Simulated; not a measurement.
# ZrO2, PBE: a self-consistent calculation at fixed positions

Program: an electronic-structure code (development build), plane waves with its own PAW datasets. The cell is strained, with displaced atoms. It was generated, and needn't be a real material.

## Input

Lengths are in Å, energies in eV and positions fractional. Keys for the starting density, mixing and convergence are left out.

```yaml
crystal:
  lattice:
    - [0.005814, 2.625083, 2.60782]
    - [2.648728, 0.000569, 2.613065]
    - [2.642448, 2.624049, 0.006849]
  atoms:
    - { symbol: Zr, position: [0.921474, 0.048309, 0.960635] }
    - { symbol: O, position: [0.239039, 0.232108, 0.250002] }
    - { symbol: O, position: [0.8669, 0.703642, 0.722833] }
kpoints:
  mp_grid: { grid: [6, 6, 6], shift: [0.5, 0.0, 0.0] }
magnetization:
  spin_polarized: false
scf:
  occupations: { method: fermi_dirac }
  lower_state_search: "off"
hamiltonian:
  pseudopotentials: { kind: paw }
  xc: pbe
basis:
  ecutwfc: 420
```

## Result

- Free energy: -5323.0565 eV per cell, -1774.3522 eV per atom (its zero depends on the PAW datasets)
- Energy extrapolated to zero smearing: -5323.0565 eV per cell
- Valence electrons: 24
- k-points at the start of the run: 108
- Spin: not polarised

Electrons near each atom are the smooth valence density's integral over a sphere (radii in Å: Zr 1.40, O 0.95). The spheres may overlap, only waves up to 11 Å⁻¹ are summed, and the values aren't ionic charges.

| Atom | Electrons |
|---|---|
| Zr 1 | 10.23 |
| O 2 | 5.74 |
| O 3 | 5.78 |

Long-wave Fourier components of the smooth valence density, as its integral over the cell times exp(-iG·r), in electrons:

| h k l | d, Å | Re | Im |
|---|---|---|---|
| 1 1 1 | 3.036 | 3.32 | 2.58 |
| 0 1 0 | 3.035 | 4.86 | -1.91 |
| 1 0 0 | 3.027 | 8.58 | 1.62 |
| 0 0 1 | 3.025 | 4.97 | 1.37 |
| 0 1 1 | 2.643 | -2.86 | -2.63 |
| 1 0 1 | 2.624 | -3.95 | 5.38 |
| 1 1 0 | 2.607 | -2.94 | 1.98 |
| 1 -1 0 | 1.862 | 6.10 | -0.49 |
| 1 1 2 | 1.862 | 7.52 | 1.92 |
| 1 2 1 | 1.860 | 8.02 | 1.20 |
| 1 0 -1 | 1.852 | 7.02 | -1.29 |
| 2 1 1 | 1.850 | 5.71 | 0.55 |
| 0 1 -1 | 1.849 | 7.67 | -0.77 |
| 1 2 2 | 1.593 | 1.82 | 0.65 |

This state isn't known to be the ground state.
